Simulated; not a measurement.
# InKCs2F6, a composed functional: a self-consistent calculation at fixed positions

Program: an electronic-structure code (development build), plane waves with its own PAW datasets. The cell is a known structure type with other elements put in, then strained and with its atoms displaced. It was generated, and needn't be a real material.

## Input

Lengths are in Å, energies in eV and positions fractional. Keys for the starting density, mixing and convergence are left out.

```yaml
crystal:
  lattice:
    - [0.001307, 6.327506, -0.001367]
    - [6.327862, 0.001307, -0.000763]
    - [3.165125, 3.165375, -4.483637]
  atoms:
    - { symbol: In, position: [0.974699, 0.957769, 0.025712] }
    - { symbol: K, position: [0.518463, 0.507746, 0.978865] }
    - { symbol: Cs, position: [0.77494, 0.253469, 0.45754] }
    - { symbol: Cs, position: [0.265964, 0.763112, 0.512934] }
    - { symbol: F, position: [0.261974, 0.8144, 0.989901] }
    - { symbol: F, position: [0.804322, 0.746372, 0.015113] }
    - { symbol: F, position: [0.731354, 0.210673, 0.003483] }
    - { symbol: F, position: [0.191195, 0.277866, 0.968575] }
    - { symbol: F, position: [0.203566, 0.241349, 0.574232] }
    - { symbol: F, position: [0.778259, 0.719353, 0.479414] }
kpoints:
  mp_grid: { grid: [2, 2, 3], shift: [0, 0, 0] }
magnetization:
  spin_polarized: false
scf:
  occupations: { method: fermi_dirac }
hamiltonian:
  pseudopotentials: { kind: paw }
  xc:
    exchange: pbe
    correlation: pbe
    exx: { coeff: 0.326, omega: 0.121 }
basis:
  ecutwfc: 420
```

## Result

The hybrid ran on the mesh above. Its free energy and density were then corrected to a 4×4×4 mesh, by adding the change that a PBE run showed between the two meshes.

- Free energy: -23354.4412 eV per cell, -2335.4441 eV per atom (its zero depends on the PAW datasets)
- Valence electrons: 82
- k-points at the start of the run: 8
- Spin: not polarised

Electrons near each atom are the smooth valence density's integral over a sphere (radii in Å: In 1.40, K 1.40, Cs 1.40, F 0.96). The spheres may overlap, only waves up to 11 Å⁻¹ are summed, and the values aren't ionic charges.

| Atom | Electrons |
|---|---|
| In 1 | 12.22 |
| K 2 | 7.99 |
| Cs 3 | 6.72 |
| Cs 4 | 6.72 |
| F 5 | 6.79 |
| F 6 | 6.90 |
| F 7 | 6.76 |
| F 8 | 6.76 |
| F 9 | 6.77 |
| F 10 | 6.79 |

Long-wave Fourier components of the smooth valence density, as its integral over the cell times exp(-iG·r), in electrons:

| h k l | d, Å | Re | Im |
|---|---|---|---|
| 1 0 1 | 5.171 | 11.3 | 0.08 |
| 0 1 1 | 5.170 | 9.75 | -0.15 |
| 0 1 0 | 5.169 | 5.12 | 2.48 |
| 1 0 0 | 5.168 | 9.75 | 2.50 |
| 0 0 1 | 4.483 | 19.2 | 1.38 |
| 1 1 1 | 4.475 | 18.5 | 3.01 |
| 1 -1 0 | 4.473 | 16.9 | -1.65 |
| 1 1 2 | 3.168 | 10.1 | 2.39 |
| 1 -1 1 | 3.167 | 6.71 | 1.09 |
| 1 1 0 | 3.166 | 7.19 | -0.81 |
| 1 -1 -1 | 3.166 | 9.70 | -3.12 |
| 0 2 1 | 3.164 | 8.74 | 6.16 |
| 2 0 1 | 3.164 | 12.0 | -2.31 |
| 1 0 2 | 2.703 | 3.38 | -0.14 |

This state isn't known to be the ground state.
